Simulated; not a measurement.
# Ni4Si2O8, PBE +U: a self-consistent calculation at fixed positions

Program: an electronic-structure code (development build), plane waves with its own PAW datasets. The cell is strained, with displaced atoms. It was generated, and needn't be a real material.

## Input

Lengths are in Å, energies in eV and positions fractional. Keys for the starting density, mixing and convergence are left out.

```yaml
crystal:
  lattice:
    - [0.022083, 3.946031, 3.928822]
    - [4.11579, -0.064679, 4.015584]
    - [4.106192, 4.023195, -0.055081]
  atoms:
    - { symbol: Ni, position: [0.504886, 0.499789, 0.498051] }
    - { symbol: Ni, position: [0.006115, 0.496438, 0.489788] }
    - { symbol: Ni, position: [0.489565, 0.500656, 0.000989] }
    - { symbol: Ni, position: [0.494464, 0.005701, 0.494191] }
    - { symbol: Si, position: [0.124165, 0.132083, 0.122826] }
    - { symbol: Si, position: [0.876736, 0.873346, 0.881674] }
    - { symbol: O, position: [0.243277, 0.249706, 0.235438] }
    - { symbol: O, position: [0.21877, 0.769034, 0.760997] }
    - { symbol: O, position: [0.238374, 0.249116, 0.770061] }
    - { symbol: O, position: [0.769719, 0.226803, 0.745768] }
    - { symbol: O, position: [0.770034, 0.246575, 0.239479] }
    - { symbol: O, position: [0.76849, 0.740095, 0.753245] }
    - { symbol: O, position: [0.238103, 0.774895, 0.243886] }
    - { symbol: O, position: [0.757767, 0.748691, 0.234664] }
kpoints:
  mp_grid: { grid: [4, 4, 4], shift: [0.5, 0.5, 0.0] }
magnetization:
  spin_polarized: true
scf:
  occupations: { method: fermi_dirac }
hamiltonian:
  pseudopotentials: { kind: paw }
  xc: pbe
  hubbard:
    projectors: all-electron-ortho-atomic
    sites: [{ species: Ni, l: d, u_eff: 2.55 }]
basis:
  ecutwfc: 420
```

## Result

- Free energy: -29168.8082 eV per cell, -2083.4863 eV per atom (its zero depends on the PAW datasets)
- Energy extrapolated to zero smearing: -29168.8082 eV per cell
- Valence electrons: 128
- k-points at the start of the run: 32
- Spin: collinear
- Total spin moment of the cell: about -8.0 μB

Electrons near each atom are the smooth valence density's integral over a sphere (radii in Å: Ni 1.38, Si 1.40, O 0.95). The spheres may overlap, only waves up to 11 Å⁻¹ are summed, and the values aren't ionic charges. The spin moments are the program's own, from other spheres that don't overlap.

| Atom | Electrons | Spin moment, μB |
|---|---|---|
| Ni 1 | 17.59 | -1.61 |
| Ni 2 | 17.76 | -1.61 |
| Ni 3 | 17.62 | -1.61 |
| Ni 4 | 17.55 | -1.63 |
| Si 5 | 6.89 | -0.01 |
| Si 6 | 6.80 | -0.01 |
| O 7 | 5.90 | -0.12 |
| O 8 | 5.91 | -0.12 |
| O 9 | 5.84 | -0.13 |
| O 10 | 5.83 | -0.14 |
| O 11 | 5.87 | -0.13 |
| O 12 | 5.80 | -0.15 |
| O 13 | 5.82 | -0.14 |
| O 14 | 5.86 | -0.13 |

Long-wave Fourier components of the smooth valence density, as its integral over the cell times exp(-iG·r), in electrons:

| h k l | d, Å | Re | Im |
|---|---|---|---|
| 0 1 0 | 4.726 | -26.4 | -0.96 |
| 0 0 1 | 4.711 | -25.6 | -1.86 |
| 1 1 1 | 4.623 | 25.8 | 2.45 |
| 1 0 0 | 4.590 | -23.8 | -1.68 |
| 0 1 1 | 4.100 | -0.12 | 1.68 |
| 1 0 1 | 4.015 | 0.19 | -0.24 |
| 1 1 0 | 3.998 | -0.10 | 0.14 |
| 0 1 -1 | 2.884 | 1.71 | -0.10 |
| 1 2 1 | 2.874 | -1.67 | -0.74 |
| 1 1 2 | 2.873 | -1.66 | -1.45 |
| 1 -1 0 | 2.864 | 1.98 | -0.73 |
| 1 0 -1 | 2.851 | 1.85 | -1.87 |
| 2 1 1 | 2.784 | -1.53 | -2.74 |
| 0 2 1 | 2.473 | -25.2 | -1.00 |

This state isn't known to be the ground state.
